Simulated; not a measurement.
# P4Cu2Y2, PBE +U: a self-consistent calculation at fixed positions

Program: an electronic-structure code (development build), plane waves with its own PAW datasets. The cell matches entry 1531280 of the Crystallography Open Database, at 1.034 times its volume per atom.

## Input

Lengths are in Å, energies in eV and positions fractional. Keys for the starting density, mixing and convergence are left out.

```yaml
crystal:
  lattice:
    - [2.673773, 2.702638, 0.0]
    - [2.673773, -2.702638, 0.0]
    - [0.0, 0.0, -9.799204]
  atoms:
    - { symbol: P, position: [0.25, 0.25, 0.0] }
    - { symbol: P, position: [0.75, 0.75, 0.0] }
    - { symbol: Cu, position: [0.25, 0.25, 0.5], spin: 1, spin_axis: [-0.43613, 0.76889, 0.46755] }
    - { symbol: Cu, position: [0.75, 0.75, 0.5], spin: 1, spin_axis: [-0.07304, 0.98213, -0.17348] }
    - { symbol: "Y", position: [0.25, 0.75, 0.76584] }
    - { symbol: "Y", position: [0.75, 0.25, 0.23416] }
    - { symbol: P, position: [0.25, 0.75, 0.3414] }
    - { symbol: P, position: [0.75, 0.25, 0.6586] }
kpoints:
  mp_grid: { grid: [5, 5, 2], shift: [0.0, 0.0, 0.0] }
magnetization:
  noncollinear: true
  spin_orbit: false
scf:
  occupations: { method: fermi_dirac }
hamiltonian:
  pseudopotentials: { kind: paw }
  xc: pbe
  hubbard:
    sites: [{ species: Cu, l: d, u_eff: 4.83 }]
    projectors: all-electron-ortho-atomic
basis:
  ecutwfc: 420
```

## Result

- Free energy: -23976.3630 eV per cell, -2997.0454 eV per atom (its zero depends on the PAW datasets)
- Energy extrapolated to zero smearing: -23976.3190 eV per cell
- Valence electrons: 80
- k-points at the start of the run: 50
- Spin: spinor wavefunctions, with every site's spin moment under 0.01 μB

Electrons near each atom are the smooth valence density's integral over a sphere (radii in Å: P 1.39, Cu 1.40, Y 1.40). The spheres may overlap, only waves up to 11 Å⁻¹ are summed, and the values aren't ionic charges.

| Atom | Electrons |
|---|---|
| P 1 | 4.36 |
| P 2 | 4.36 |
| Cu 3 | 18.81 |
| Cu 4 | 18.81 |
| Y 5 | 8.90 |
| Y 6 | 8.90 |
| P 7 | 4.67 |
| P 8 | 4.67 |

Eigenvalues of the Hubbard occupation matrices (spin and orbital together):

- Cu 3 3d: 0.97 0.97 0.97 0.97 0.98 0.98 0.99 0.99 0.99 0.99
- Cu 4 3d: 0.97 0.97 0.97 0.97 0.98 0.98 0.99 0.99 0.99 0.99

Long-wave Fourier components of the smooth valence density, as its integral over the cell times exp(-iG·r), in electrons:

| h k l | d, Å | Re | Im |
|---|---|---|---|
| 0 0 1 | 9.799 | -30.8 | 0.00 |
| 0 0 2 | 4.900 | 22.4 | 0.00 |
| 0 1 1 | 3.544 | -8.22 | 0.00 |
| 0 1 -1 | 3.544 | 8.22 | 0.00 |
| 1 0 1 | 3.544 | 8.22 | 0.00 |
| 1 0 -1 | 3.544 | -8.22 | 0.00 |
| 0 0 3 | 3.266 | -25.4 | 0.00 |
| 0 1 2 | 3.003 | -5.35 | 0.00 |
| 0 1 -2 | 3.003 | 5.35 | 0.00 |
| 1 0 2 | 3.003 | 5.35 | 0.00 |
| 1 0 -2 | 3.003 | -5.35 | 0.00 |
| 1 -1 0 | 2.703 | 18.6 | 0.00 |
| 1 1 0 | 2.674 | -18.6 | 0.00 |
| 1 -1 1 | 2.605 | -24.3 | 0.00 |

This state isn't known to be the ground state.
